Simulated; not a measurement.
# S2CuCr, ωPBEh: a self-consistent calculation at fixed positions

Program: an electronic-structure code (development build), plane waves with its own PAW datasets. The cell matches entry 1525528 of the Crystallography Open Database, at 0.988 times its volume per atom.

## Input

Lengths are in Å, energies in eV and positions fractional. Keys for the starting density, mixing and convergence are left out.

```yaml
crystal:
  lattice:
    - [1.73392361, 1.00108443, 6.20335322]
    - [-1.73392361, 1.00108443, 6.20335322]
    - [0.0, -2.0021589, 6.20335322]
  atoms:
    - { symbol: S, position: [0.735, 0.735, 0.735] }
    - { symbol: S, position: [0.2579, 0.2579, 0.2579] }
    - { symbol: Cu, position: [0.8517, 0.8517, 0.8517], spin: 1.0 }
    - { symbol: Cr, position: [0.0, 0.0, 0.0], spin: 3.0 }
kpoints:
  mp_grid: { grid: [6, 6, 6], shift: [0, 0, 0] }
magnetization:
  spin_polarized: true
scf:
  occupations: { method: fermi_dirac }
hamiltonian:
  pseudopotentials: { kind: paw }
  xc: wpbeh
basis:
  ecutwfc: 420
```

## Result

- Free energy: -11811.4930 eV per cell, -2952.8733 eV per atom (its zero depends on the PAW datasets)
- Energy extrapolated to zero smearing: -11811.4930 eV per cell
- Valence electrons: 45
- k-points at the start of the run: 32
- Spin: collinear
- Total spin moment of the cell: about 3.0 μB

Electrons near each atom are the smooth valence density's integral over a sphere (radii in Å: S 1.32, Cu 1.40, Cr 1.40). The spheres may overlap, only waves up to 11 Å⁻¹ are summed, and the values aren't ionic charges. The spin moments are the program's own, from other spheres that don't overlap.

| Atom | Electrons | Spin moment, μB |
|---|---|---|
| S 1 | 5.58 | -0.08 |
| S 2 | 5.58 | -0.04 |
| Cu 3 | 18.68 | 0.00 |
| Cr 4 | 13.40 | 2.79 |

Long-wave Fourier components of the smooth valence density, as its integral over the cell times exp(-iG·r), in electrons:

| h k l | d, Å | Re | Im |
|---|---|---|---|
| 1 1 1 | 6.203 | -2.05 | 6.11 |
| 2 2 2 | 3.102 | 15.9 | -10.1 |
| 0 0 1 | 2.965 | 17.5 | 11.7 |
| 0 1 0 | 2.965 | 17.5 | 11.7 |
| 1 0 0 | 2.965 | 17.5 | 11.7 |
| 1 0 1 | 2.858 | 0.10 | 13.5 |
| 1 1 0 | 2.858 | 0.10 | 13.5 |
| 0 1 1 | 2.858 | 0.10 | 13.5 |
| 1 1 2 | 2.523 | 0.54 | -7.10 |
| 2 1 1 | 2.523 | 0.54 | -7.10 |
| 1 2 1 | 2.523 | 0.54 | -7.10 |
| 2 1 2 | 2.337 | 5.94 | -12.9 |
| 1 2 2 | 2.337 | 5.94 | -12.9 |
| 2 2 1 | 2.337 | 5.94 | -12.9 |

This state isn't known to be the ground state. A hybrid can settle in a wrong state on a partly filled d or f shell, so these values are doubtful.
